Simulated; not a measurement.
# PrGa5Ir, PBE: a self-consistent calculation at fixed positions

Program: an electronic-structure code (development build), plane waves with its own PAW datasets. The cell is a known structure type with other elements put in, then strained and with its atoms displaced. It was generated, and needn't be a real material.

## Input

Lengths are in Å, energies in eV and positions fractional. Keys for the starting density, mixing and convergence are left out.

```yaml
crystal:
  lattice:
    - [4.374234, -0.070273, 0.056477]
    - [-0.070273, 4.43038, -0.041146]
    - [0.088242, -0.064288, 6.73114]
  atoms:
    - { symbol: Pr, position: [0.968653, 0.922513, 0.046025] }
    - { symbol: Ga, position: [0.056913, 0.402089, 0.33965] }
    - { symbol: Ga, position: [0.480555, 0.995944, 0.316311] }
    - { symbol: Ga, position: [0.915061, 0.516404, 0.697414] }
    - { symbol: Ga, position: [0.506876, 0.90176, 0.67149] }
    - { symbol: Ga, position: [0.577079, 0.521069, 0.983113] }
    - { symbol: Ir, position: [0.953646, 0.032606, 0.508715] }
kpoints:
  mp_grid: { grid: [4, 4, 3], shift: [0.0, 0.0, 0.5] }
magnetization:
  spin_polarized: false
scf:
  occupations: { method: fermi_dirac }
  lower_state_search: "off"
hamiltonian:
  pseudopotentials: { kind: paw }
  xc: pbe
basis:
  ecutwfc: 420
```

## Result

- Free energy: -37783.7995 eV per cell, -5397.6856 eV per atom (its zero depends on the PAW datasets)
- Energy extrapolated to zero smearing: -37783.6144 eV per cell
- Valence electrons: 95
- k-points at the start of the run: 26
- Spin: not polarised

Electrons near each atom are the smooth valence density's integral over a sphere (radii in Å: Pr 1.40, Ga 1.40, Ir 1.40). The spheres may overlap, only waves up to 11 Å⁻¹ are summed, and the values aren't ionic charges.

| Atom | Electrons |
|---|---|
| Pr 1 | 10.67 |
| Ga 2 | 12.86 |
| Ga 3 | 12.37 |
| Ga 4 | 12.35 |
| Ga 5 | 12.39 |
| Ga 6 | 12.18 |
| Ir 7 | 16.62 |

Long-wave Fourier components of the smooth valence density, as its integral over the cell times exp(-iG·r), in electrons:

| h k l | d, Å | Re | Im |
|---|---|---|---|
| 0 0 1 | 6.729 | -13.6 | -0.22 |
| 0 1 0 | 4.428 | 9.88 | 4.13 |
| 1 0 0 | 4.372 | 9.33 | 11.3 |
| 0 1 -1 | 3.730 | -6.04 | 13.8 |
| 1 0 1 | 3.709 | -22.1 | 1.29 |
| 0 1 1 | 3.668 | -25.5 | 0.23 |
| 1 0 -1 | 3.624 | -2.96 | 4.90 |
| 0 0 2 | 3.364 | 2.30 | -0.93 |
| 1 -1 0 | 3.161 | -5.74 | 7.08 |
| 1 1 0 | 3.063 | -12.1 | -13.4 |
| 1 -1 1 | 2.897 | 21.9 | -14.3 |
| 1 -1 -1 | 2.827 | 11.1 | -12.7 |
| 1 1 1 | 2.793 | 21.3 | 3.53 |
| 1 1 -1 | 2.782 | 9.49 | 1.11 |

This state isn't known to be the ground state.
